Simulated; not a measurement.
# YbMn2Sb2, r2SCAN: a self-consistent calculation at fixed positions

Program: an electronic-structure code (development build), plane waves with its own PAW datasets. The cell is strained, with displaced atoms. It was generated, and needn't be a real material.

## Input

Lengths are in Å, energies in eV and positions fractional. Keys for the starting density, mixing and convergence are left out.

```yaml
crystal:
  lattice:
    - [4.391555, 0.001428, 0.011481]
    - [-2.19454, 3.779445, -0.037063]
    - [0.018887, -0.0595, 7.192413]
  atoms:
    - { symbol: Yb, position: [0.039344, 0.984382, 0.01925] }
    - { symbol: Mn, position: [0.350177, 0.628777, 0.625971] }
    - { symbol: Mn, position: [0.616554, 0.275227, 0.372605] }
    - { symbol: Sb, position: [0.383311, 0.705315, 0.284781] }
    - { symbol: Sb, position: [0.675402, 0.278622, 0.775237] }
kpoints:
  mp_grid: { grid: [5, 5, 3], shift: [0.5, 0.5, 0.5] }
magnetization:
  spin_polarized: false
scf:
  occupations: { method: fermi_dirac }
  lower_state_search: standard
hamiltonian:
  pseudopotentials: { kind: paw }
  xc: r2scan
basis:
  ecutwfc: 500
```

## Result

- Free energy: -34609.4090 eV per cell, -6921.8818 eV per atom (its zero depends on the PAW datasets)
- Energy extrapolated to zero smearing: -34609.2282 eV per cell
- Valence electrons: 84
- k-points at the start of the run: 38
- Spin: not polarised

Electrons near each atom are the smooth valence density's integral over a sphere (radii in Å: Yb 1.40, Mn 1.40, Sb 1.40). The spheres may overlap, only waves up to 11 Å⁻¹ are summed, and the values aren't ionic charges.

| Atom | Electrons |
|---|---|
| Yb 1 | 22.01 |
| Mn 2 | 14.29 |
| Mn 3 | 14.48 |
| Sb 4 | 13.51 |
| Sb 5 | 13.25 |

Long-wave Fourier components of the smooth valence density, as its integral over the cell times exp(-iG·r), in electrons:

| h k l | d, Å | Re | Im |
|---|---|---|---|
| 0 0 1 | 7.192 | 1.56 | -2.60 |
| 1 0 0 | 3.799 | -10.4 | -3.81 |
| 1 -1 0 | 3.796 | -4.13 | -1.48 |
| 0 1 0 | 3.780 | 3.67 | -1.56 |
| 0 0 2 | 3.596 | -1.92 | 3.19 |
| 1 -1 1 | 3.375 | 20.7 | -12.5 |
| 0 1 -1 | 3.369 | 19.0 | 5.51 |
| 1 0 -1 | 3.364 | 31.7 | -2.31 |
| 1 0 1 | 3.353 | 24.3 | 1.67 |
| 1 -1 -1 | 3.339 | 22.4 | -7.34 |
| 0 1 1 | 3.323 | 29.0 | -5.26 |
| 1 -1 2 | 2.627 | 37.6 | -17.0 |
| 0 1 -2 | 2.627 | 2.23 | 2.07 |
| 1 0 -2 | 2.616 | 37.9 | 3.04 |

This state isn't known to be the ground state.
